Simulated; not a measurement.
# Pr2O2I2, a composed functional: a self-consistent calculation at fixed positions

Program: an electronic-structure code (development build), plane waves with its own PAW datasets. The cell is a slab in vacuum. It was generated, and needn't be a real material.

## Input

Lengths are in Å, energies in eV and positions fractional. Keys for the starting density, mixing and convergence are left out.

```yaml
crystal:
  lattice:
    - [4.019017, 0.0, 0.0]
    - [-0.337379, 9.374412, 0.0]
    - [0.0, 0.0, 19.41712684]
  atoms:
    - { symbol: Pr, position: [0.522888, 0.13645, 0.55131337] }
    - { symbol: Pr, position: [0.009379, 0.844019, 0.43775787] }
    - { symbol: O, position: [0.006931, 0.978103, 0.56224214] }
    - { symbol: O, position: [0.521908, 0.992604, 0.44191454] }
    - { symbol: I, position: [0.534991, 0.66287, 0.55495865] }
    - { symbol: I, position: [0.002188, 0.324223, 0.44174172] }
kpoints:
  mp_grid: { grid: [5, 2, 1], shift: [0.0, 0.0, 0.0] }
magnetization:
  spin_polarized: false
scf:
  occupations: { method: fermi_dirac }
  lower_state_search: "off"
hamiltonian:
  pseudopotentials: { kind: paw }
  xc: { exchange: pbe, correlation: none }
efield:
  axis: 3
  dipole_correction: true
  amplitude: -0.279
basis:
  ecutwfc: 420
```

## Result

- Free energy: -29686.4951 eV per cell, -4947.7492 eV per atom (its zero depends on the PAW datasets)
- Energy extrapolated to zero smearing: -29685.9936 eV per cell
- Valence electrons: 72
- k-points at the start of the run: 6
- Spin: not polarised

Electrons near each atom are the smooth valence density's integral over a sphere (radii in Å: Pr 1.40, O 0.95, I 1.40). The spheres may overlap, only waves up to 11 Å⁻¹ are summed, and the values aren't ionic charges.

| Atom | Electrons |
|---|---|
| Pr 1 | 10.25 |
| Pr 2 | 10.26 |
| O 3 | 5.47 |
| O 4 | 5.53 |
| I 5 | 15.04 |
| I 6 | 15.05 |

Long-wave Fourier components of the smooth valence density, as the integral over the cell of the density times exp(-iG·r), in electrons:

| h k l | d, Å | Re | Im |
|---|---|---|---|
| 0 0 1 | 19.417 | -66.3 | -0.89 |
| 0 0 2 | 9.709 | 50.8 | 1.39 |
| 0 1 0 | 9.374 | 10.2 | 1.31 |
| 0 1 1 | 8.442 | -13.3 | -1.26 |
| 0 1 -1 | 8.442 | -5.28 | -0.94 |
| 0 1 2 | 6.744 | 14.2 | 0.82 |
| 0 1 -2 | 6.744 | -0.40 | 0.27 |
| 0 0 3 | 6.472 | -29.5 | -1.26 |
| 0 1 3 | 5.326 | -12.9 | -0.15 |
| 0 1 -3 | 5.326 | 5.78 | 0.47 |
| 0 0 4 | 4.854 | 7.44 | 0.54 |
| 0 2 0 | 4.687 | -7.72 | 0.31 |
| 0 2 1 | 4.556 | 20.2 | 1.69 |
| 0 2 -1 | 4.556 | -5.85 | -1.69 |

This state isn't known to be the ground state. Spin polarisation was switched off, and a magnetic state may lie much lower.
